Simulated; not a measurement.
# Ga4Pt4Mn4I2Na2O4F4, r2SCAN: a self-consistent calculation at fixed positions

Program: an electronic-structure code (development build), plane waves with its own PAW datasets. The cell is a stack of two films. It was generated, and needn't be a real material.

## Input

Lengths are in Å, energies in eV and positions fractional. Keys for the starting density, mixing and convergence are left out.

```yaml
crystal:
  lattice:
    - [4.548576, 0.154517, -0.081925]
    - [-0.592627, 10.097978, -0.169993]
    - [-0.149983, -0.154763, 8.663911]
  atoms:
    - { symbol: Ga, position: [0.650272, 0.179875, 0.147154] }
    - { symbol: Ga, position: [0.872577, 0.633475, 0.360907] }
    - { symbol: Ga, position: [0.016106, 0.926703, 0.181511] }
    - { symbol: Ga, position: [0.228653, 0.370082, 0.397552] }
    - { symbol: Pt, position: [0.538862, 0.949204, 0.036217] }
    - { symbol: Pt, position: [0.757776, 0.407089, 0.251079] }
    - { symbol: Pt, position: [0.90235, 0.69666, 0.075739] }
    - { symbol: Pt, position: [0.124926, 0.149104, 0.291899] }
    - { symbol: Mn, position: [0.223954, 0.326808, 0.056399] }
    - { symbol: Mn, position: [0.450951, 0.777438, 0.271629] }
    - { symbol: Mn, position: [0.33209, 0.554157, 0.162006] }
    - { symbol: Mn, position: [0.560189, 0.000157, 0.379064] }
    - { symbol: I, position: [0.669178, 0.508768, 0.572908] }
    - { symbol: I, position: [0.736741, 0.875491, 0.764663] }
    - { symbol: Na, position: [0.176504, 0.526319, 0.883639] }
    - { symbol: Na, position: [0.193639, 0.183147, 0.666452] }
    - { symbol: O, position: [0.510218, 0.582184, 0.721913] }
    - { symbol: O, position: [0.881773, 0.045844, 0.772723] }
    - { symbol: O, position: [0.891251, 0.786969, 0.608011] }
    - { symbol: O, position: [0.525487, 0.336164, 0.560129] }
    - { symbol: F, position: [0.354121, 0.276937, 0.888311] }
    - { symbol: F, position: [0.004214, 0.775269, 0.896124] }
    - { symbol: F, position: [0.459466, 0.957826, 0.635843] }
    - { symbol: F, position: [0.962843, 0.407461, 0.694339] }
kpoints:
  mp_grid: { grid: [4, 2, 2], shift: [0.0, 0.0, 0.5] }
magnetization:
  spin_polarized: false
scf:
  occupations: { method: gaussian, width: 0.0794 }
  lower_state_search: "off"
hamiltonian:
  pseudopotentials: { kind: paw }
  xc: r2scan
basis:
  ecutwfc: 500
```

## Result

- Free energy: -104447.3694 eV per cell, -4351.9737 eV per atom (its zero depends on the PAW datasets)
- Energy extrapolated to zero smearing: -104447.3404 eV per cell
- Valence electrons: 288
- k-points at the start of the run: 8
- Spin: not polarised

Electrons near each atom are the smooth valence density's integral over a sphere (radii in Å: Ga 1.40, Pt 1.40, Mn 1.40, I 1.40, Na 1.40, O 0.95, F 0.96). The spheres may overlap, only waves up to 11 Å⁻¹ are summed, and the values aren't ionic charges.

| Atom | Electrons |
|---|---|
| Ga 1 | 12.21 |
| Ga 2 | 12.21 |
| Ga 3 | 12.24 |
| Ga 4 | 12.36 |
| Pt 5 | 17.04 |
| Pt 6 | 17.13 |
| Pt 7 | 17.33 |
| Pt 8 | 17.12 |
| Mn 9 | 15.22 |
| Mn 10 | 14.38 |
| Mn 11 | 14.44 |
| Mn 12 | 14.10 |
| I 13 | 16.35 |
| I 14 | 16.19 |
| Na 15 | 8.61 |
| Na 16 | 8.36 |
| O 17 | 5.92 |
| O 18 | 5.71 |
| O 19 | 5.75 |
| O 20 | 5.79 |
| F 21 | 6.82 |
| F 22 | 6.92 |
| F 23 | 6.80 |
| F 24 | 6.78 |

Long-wave Fourier components of the smooth valence density, as its integral over the cell times exp(-iG·r), in electrons:

| h k l | d, Å | Re | Im |
|---|---|---|---|
| 0 1 0 | 10.108 | -7.28 | 4.58 |
| 0 0 1 | 8.656 | 13.4 | -50.7 |
| 0 1 -1 | 6.690 | 19.2 | 9.74 |
| 0 1 1 | 6.465 | 3.33 | 15.8 |
| 0 2 0 | 5.054 | 14.6 | 22.6 |
| 1 0 0 | 4.548 | -7.20 | 11.0 |
| 0 2 -1 | 4.431 | -4.24 | -4.97 |
| 0 0 2 | 4.328 | -37.5 | -25.3 |
| 0 2 1 | 4.300 | -30.4 | 9.51 |
| 1 -1 0 | 4.187 | 23.8 | 6.44 |
| 1 1 0 | 4.108 | -49.3 | 14.9 |
| 1 0 -1 | 4.088 | 19.9 | -17.9 |
| 0 1 -2 | 4.029 | -12.6 | -7.27 |
| 1 0 1 | 3.966 | 1.82 | -11.5 |

This state isn't known to be the ground state.
